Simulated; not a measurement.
# N2Sr, r2SCAN: a self-consistent calculation at fixed positions

Program: an electronic-structure code (development build), plane waves with its own PAW datasets. The cell is a known structure type with other elements put in, at an estimated volume. It was generated, and needn't be a real material.

## Input

Lengths are in Å, energies in eV and positions fractional. Keys for the starting density, mixing and convergence are left out.

```yaml
crystal:
  lattice:
    - [1.706589, 2.955899, 0.0]
    - [-1.706589, 2.955899, 0.0]
    - [0.0, 0.0, 4.678583]
  atoms:
    - { symbol: "N", position: [0.3333, 0.3334, 0.7489] }
    - { symbol: "N", position: [0.6667, 0.6666, 0.2511] }
    - { symbol: Sr, position: [0.0, 0.0, 0.0] }
kpoints:
  mp_grid: { grid: [6, 6, 4], shift: [0.0, 0.0, 0.0] }
magnetization:
  spin_polarized: false
scf:
  occupations: { method: fermi_dirac }
  lower_state_search: "off"
hamiltonian:
  pseudopotentials: { kind: paw }
  xc: r2scan
basis:
  ecutwfc: 500
```

## Result

- Free energy: -4317.2916 eV per cell, -1439.0972 eV per atom (its zero depends on the PAW datasets)
- Energy extrapolated to zero smearing: -4317.2128 eV per cell
- Valence electrons: 20
- k-points at the start of the run: 47
- Spin: not polarised

Electrons near each atom are the smooth valence density's integral over a sphere (radii in Å: N 1.02, Sr 1.40). The spheres may overlap, only waves up to 11 Å⁻¹ are summed, and the values aren't ionic charges.

| Atom | Electrons |
|---|---|
| N 1 | 4.45 |
| N 2 | 4.45 |
| Sr 3 | 8.61 |

Long-wave Fourier components of the smooth valence density, as the integral over the cell of the density times exp(-iG·r), in electrons:

| h k l | d, Å | Re | Im |
|---|---|---|---|
| 0 0 1 | 4.679 | 6.87 | 0.00 |
| 1 0 0 | 2.956 | 1.31 | 0.00 |
| 1 1 0 | 2.956 | 1.31 | 0.00 |
| 0 1 0 | 2.956 | 1.31 | 0.00 |
| 1 0 1 | 2.499 | 8.42 | 0.00 |
| 1 0 -1 | 2.499 | -1.13 | 0.00 |
| 1 1 1 | 2.499 | -1.13 | 0.00 |
| 1 1 -1 | 2.499 | 8.42 | 0.00 |
| 0 1 1 | 2.499 | 8.42 | 0.00 |
| 0 1 -1 | 2.499 | -1.12 | 0.00 |
| 0 0 2 | 2.339 | -1.78 | 0.00 |
| 1 0 2 | 1.834 | 3.60 | 0.00 |
| 1 0 -2 | 1.834 | 3.39 | 0.00 |
| 1 1 2 | 1.834 | 3.39 | 0.00 |

This state isn't known to be the ground state.
